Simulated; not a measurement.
# AuPbTb, r2SCAN: a self-consistent calculation at fixed positions

Program: an electronic-structure code (development build), plane waves with its own PAW datasets. The cell is strained, with displaced atoms. It was generated, and needn't be a real material.

## Input

Lengths are in Å, energies in eV and positions fractional. Keys for the starting density, mixing and convergence are left out.

```yaml
crystal:
  lattice:
    - [-0.065427, 3.433574, 3.44192]
    - [3.33627, 0.014611, 3.361882]
    - [3.410014, 3.427281, -0.059134]
  atoms:
    - { symbol: Au, position: [0.210865, 0.249064, 0.263424] }
    - { symbol: Pb, position: [0.961984, 0.003428, 0.991002] }
    - { symbol: Tb, position: [0.516721, 0.52482, 0.506267] }
kpoints:
  mp_grid: { grid: [5, 5, 5], shift: [0.5, 0.0, 0.5] }
magnetization:
  spin_polarized: false
scf:
  occupations: { method: fermi_dirac, width: 0.0119 }
  lower_state_search: standard
hamiltonian:
  pseudopotentials: { kind: paw }
  xc: r2scan
basis:
  ecutwfc: 500
```

## Result

- Free energy: -35037.6704 eV per cell, -11679.2235 eV per atom (its zero depends on the PAW datasets)
- Energy extrapolated to zero smearing: -35037.6681 eV per cell
- Valence electrons: 52
- k-points at the start of the run: 63
- Spin: not polarised

Electrons near each atom are the smooth valence density's integral over a sphere (radii in Å: Au 1.40, Pb 1.40, Tb 1.40). The spheres may overlap, only waves up to 11 Å⁻¹ are summed, and the values aren't ionic charges.

| Atom | Electrons |
|---|---|
| Au 1 | 18.01 |
| Pb 2 | 12.15 |
| Tb 3 | 16.80 |

Long-wave Fourier components of the smooth valence density, as its integral over the cell times exp(-iG·r), in electrons:

| h k l | d, Å | Re | Im |
|---|---|---|---|
| 1 0 0 | 4.007 | -0.91 | -10.2 |
| 0 0 1 | 3.997 | -5.47 | -13.2 |
| 1 1 1 | 3.906 | -6.38 | 20.6 |
| 0 1 0 | 3.884 | -3.97 | -12.2 |
| 1 1 0 | 3.429 | 7.95 | -4.70 |
| 1 0 1 | 3.423 | 7.82 | -1.44 |
| 0 1 1 | 3.404 | 7.91 | -1.15 |
| 1 0 -1 | 2.466 | 24.5 | 3.52 |
| 2 1 1 | 2.430 | 22.4 | 2.78 |
| 1 1 2 | 2.417 | 23.7 | -0.59 |
| 0 1 -1 | 2.415 | 24.4 | -0.70 |
| 1 -1 0 | 2.410 | 24.0 | 4.14 |
| 1 2 1 | 2.368 | 22.7 | -1.20 |
| 2 1 0 | 2.093 | -7.15 | 11.5 |

This state isn't known to be the ground state.
